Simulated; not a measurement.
# ICsCl2, r2SCAN with spin-orbit coupling: a self-consistent calculation at fixed positions

Program: an electronic-structure code (development build), plane waves with its own PAW datasets. The cell is strained, with displaced atoms. It was generated, and needn't be a real material.

## Input

Lengths are in Å, energies in eV and positions fractional. Keys for the starting density, mixing and convergence are left out.

```yaml
crystal:
  lattice:
    - [5.314206, 0.077702, -0.021444]
    - [1.832374, 5.161555, 0.057995]
    - [1.757687, 1.365995, 4.978617]
  atoms:
    - { symbol: I, position: [0.48256, 0.545076, 0.531951] }
    - { symbol: Cs, position: [0.974806, 0.020197, 0.010123] }
    - { symbol: Cl, position: [0.387582, 0.2634, 0.279086] }
    - { symbol: Cl, position: [0.680535, 0.618081, 0.71453] }
kpoints:
  mp_grid: { grid: [4, 4, 4], shift: [0.0, 0.5, 0.0] }
magnetization:
  noncollinear: true
  spin_orbit: true
scf:
  occupations: { method: fermi_dirac, width: 0.0131 }
hamiltonian:
  pseudopotentials: { kind: paw_fr }
  xc: r2scan
basis:
  ecutwfc: 500
```

## Result

- Free energy: -15355.7398 eV per cell, -3838.9350 eV per atom (its zero depends on the PAW datasets)
- Energy extrapolated to zero smearing: -15355.7398 eV per cell
- Valence electrons: 40
- k-points at the start of the run: 32
- Spin: spinor wavefunctions, with every site's spin moment under 0.01 μB

Electrons near each atom are the smooth valence density's integral over a sphere (radii in Å: I 1.40, Cs 1.40, Cl 1.28). The spheres may overlap, only waves up to 11 Å⁻¹ are summed, and the values aren't ionic charges.

| Atom | Electrons |
|---|---|
| I 1 | 15.80 |
| Cs 2 | 6.70 |
| Cl 3 | 6.28 |
| Cl 4 | 6.89 |

Long-wave Fourier components of the smooth valence density, as its integral over the cell times exp(-iG·r), in electrons:

| h k l | d, Å | Re | Im |
|---|---|---|---|
| 0 0 1 | 4.968 | -9.89 | 2.10 |
| 0 1 0 | 4.941 | -11.9 | 1.10 |
| 1 0 0 | 4.852 | -14.4 | 0.62 |
| 0 1 1 | 4.106 | 8.60 | -9.60 |
| 1 1 1 | 4.053 | 2.26 | 6.09 |
| 1 1 0 | 4.037 | 12.6 | -2.54 |
| 1 0 1 | 3.948 | 10.7 | 0.63 |
| 1 0 -1 | 3.134 | 19.6 | 2.24 |
| 0 1 -1 | 3.107 | 20.1 | 1.40 |
| 1 -1 0 | 3.079 | 18.4 | 0.78 |
| 1 2 1 | 2.677 | 8.58 | -6.58 |
| 1 1 2 | 2.659 | 10.4 | -5.05 |
| 1 -1 -1 | 2.647 | -5.28 | -4.14 |
| 1 1 -1 | 2.646 | -11.1 | -0.65 |

This state isn't known to be the ground state.
